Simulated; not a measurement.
# Li2O7P2Ni2, PBE +U: a self-consistent calculation at fixed positions

Program: an electronic-structure code (development build), plane waves with its own PAW datasets. The cell is a crystal's, with a point defect. It was generated, and needn't be a real material.

## Input

Lengths are in Å, energies in eV and positions fractional. Keys for the starting density, mixing and convergence are left out.

```yaml
crystal:
  lattice:
    - [2.624968, 3.969274, -0.004773]
    - [2.621619, -3.967067, 0.019222]
    - [-0.016515, 0.018081, -5.960742]
  atoms:
    - { symbol: Li, position: [0.667998, 0.312396, 0.741512], spin: 0.6 }
    - { symbol: Li, position: [0.325266, 0.671953, 0.256979], spin: 0.6 }
    - { symbol: O, position: [0.254697, 0.768711, 0.943891], spin: 0.6 }
    - { symbol: O, position: [0.759765, 0.239939, 0.456674], spin: 0.6 }
    - { symbol: O, position: [0.761368, 0.249836, 0.041118], spin: 0.6 }
    - { symbol: O, position: [0.234867, 0.749754, 0.551114], spin: 0.6 }
    - { symbol: P, position: [0.353253, 0.650568, 0.753026], spin: 0.6 }
    - { symbol: P, position: [0.644387, 0.353367, 0.255414], spin: 0.6 }
    - { symbol: O, position: [0.691102, 0.753606, 0.7463], spin: 0.6 }
    - { symbol: O, position: [0.765903, 0.688963, 0.248913], spin: 0.6 }
    - { symbol: O, position: [0.23304, 0.310774, 0.750771], spin: 0.6 }
    - { symbol: Ni, position: [0.002483, 0.988177, 0.998566], spin: -2.21 }
    - { symbol: Ni, position: [0.022005, 0.020342, 0.509794], spin: -2.21 }
kpoints:
  mp_grid: { grid: [4, 4, 3], shift: [0.0, 0.5, 0.5] }
magnetization:
  spin_polarized: true
scf:
  occupations: { method: fermi_dirac }
  lower_state_search: "off"
hamiltonian:
  pseudopotentials: { kind: paw }
  xc: pbe
  hubbard:
    projectors: atomic
    sites: [{ species: Ni, l: d, u: 6.07, j: 0.86 }]
total_charge: 1
basis:
  ecutwfc: 420
```

## Result

- Free energy: -17581.4438 eV per cell, -1352.4188 eV per atom (its zero depends on the PAW datasets)
- Valence electrons: 93
- Spin: collinear
- Total spin moment of the cell: about -3.1 μB

Electrons near each atom are the smooth valence density's integral over a sphere (radii in Å: Li 1.40, O 0.95, P 1.39, Ni 1.38). The spheres may overlap, only waves up to 11 Å⁻¹ are summed, and the values aren't ionic charges. The spin moments are the program's own, from other spheres that don't overlap.

| Atom | Electrons | Spin moment, μB |
|---|---|---|
| Li 1 | 3.80 | 0.00 |
| Li 2 | 3.35 | 0.00 |
| O 3 | 6.08 | -0.01 |
| O 4 | 5.94 | 0.06 |
| O 5 | 5.87 | 0.06 |
| O 6 | 6.01 | -0.01 |
| P 7 | 11.33 | 0.00 |
| P 8 | 8.78 | 0.04 |
| O 9 | 5.99 | -0.06 |
| O 10 | 5.96 | 0.03 |
| O 11 | 6.00 | -0.03 |
| Ni 12 | 17.50 | -1.64 |
| Ni 13 | 17.56 | -1.64 |

Long-wave Fourier components of the smooth valence density, as its integral over the cell times exp(-iG·r), in electrons:

| h k l | d, Å | Re | Im |
|---|---|---|---|
| 0 0 1 | 5.961 | -0.38 | 7.65 |
| 1 0 0 | 4.378 | 25.1 | 2.53 |
| 0 1 0 | 4.375 | 22.4 | 4.45 |
| 1 -1 0 | 3.968 | 19.0 | 0.56 |
| 0 1 -1 | 3.540 | 1.73 | 1.35 |
| 1 0 -1 | 3.531 | -11.1 | 2.44 |
| 1 0 1 | 3.526 | 10.7 | 0.79 |
| 0 1 1 | 3.514 | -0.82 | 4.19 |
| 1 -1 1 | 3.312 | -6.10 | 3.31 |
| 1 -1 -1 | 3.294 | 6.13 | -5.80 |
| 0 0 2 | 2.980 | 21.3 | -1.15 |
| 1 1 0 | 2.623 | 34.8 | -4.26 |
| 0 1 -2 | 2.472 | 30.3 | -4.08 |
| 1 0 -2 | 2.465 | 27.6 | -3.27 |

This state isn't known to be the ground state.
